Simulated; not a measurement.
# Cr2Pb4, r2SCAN: a self-consistent calculation at fixed positions

Program: an electronic-structure code (development build), plane waves with its own PAW datasets. The cell is strained, with displaced atoms. It was generated, and needn't be a real material.

## Input

Lengths are in Å, energies in eV and positions fractional. Keys for the starting density, mixing and convergence are left out.

```yaml
crystal:
  lattice:
    - [0.013377, 5.825976, 0.175221]
    - [6.955385, -2.896491, -0.23105]
    - [3.147027, -0.192598, -6.798107]
  atoms:
    - { symbol: Cr, position: [0.811517, 0.637574, 0.608812] }
    - { symbol: Cr, position: [0.156296, 0.32299, 0.381031] }
    - { symbol: Pb, position: [0.139313, 0.27082, 0.950062] }
    - { symbol: Pb, position: [0.838965, 0.702878, 0.088112] }
    - { symbol: Pb, position: [0.553759, 0.047894, 0.761616] }
    - { symbol: Pb, position: [0.470288, 0.912695, 0.244067] }
kpoints:
  mp_grid: { grid: [4, 3, 3], shift: [0.5, 0.0, 0.5] }
magnetization:
  spin_polarized: false
scf:
  occupations: { method: fermi_dirac }
  lower_state_search: "off"
hamiltonian:
  pseudopotentials: { kind: paw }
  xc: r2scan
basis:
  ecutwfc: 500
```

## Result

- Free energy: -54434.4099 eV per cell, -9072.4017 eV per atom (its zero depends on the PAW datasets)
- Energy extrapolated to zero smearing: -54434.2208 eV per cell
- Valence electrons: 84
- k-points at the start of the run: 18
- Spin: not polarised

Electrons near each atom are the smooth valence density's integral over a sphere (radii in Å: Cr 1.40, Pb 1.40). The spheres may overlap, only waves up to 11 Å⁻¹ are summed, and the values aren't ionic charges.

| Atom | Electrons |
|---|---|
| Cr 1 | 12.53 |
| Cr 2 | 12.53 |
| Pb 3 | 11.83 |
| Pb 4 | 11.84 |
| Pb 5 | 11.84 |
| Pb 6 | 11.85 |

Long-wave Fourier components of the smooth valence density, as its integral over the cell times exp(-iG·r), in electrons:

| h k l | d, Å | Re | Im |
|---|---|---|---|
| 0 0 1 | 6.723 | 3.99 | -3.29 |
| 0 1 0 | 6.256 | 2.72 | 0.54 |
| 0 1 1 | 6.110 | 12.7 | 0.44 |
| 1 0 0 | 5.337 | 2.77 | 3.68 |
| 1 -1 0 | 5.216 | 4.81 | 3.86 |
| 1 -1 -1 | 4.695 | -6.90 | 4.04 |
| 1 0 1 | 4.479 | -9.50 | -3.18 |
| 1 0 -1 | 3.934 | 12.3 | 0.77 |
| 0 1 -1 | 3.819 | 2.82 | -1.33 |
| 0 1 2 | 3.720 | 10.8 | -0.08 |
| 1 -1 1 | 3.717 | 11.6 | -1.08 |
| 1 -2 -1 | 3.598 | -3.97 | -0.05 |
| 1 1 1 | 3.571 | -7.27 | 3.56 |
| 0 2 1 | 3.480 | 13.5 | 7.36 |

This state isn't known to be the ground state.
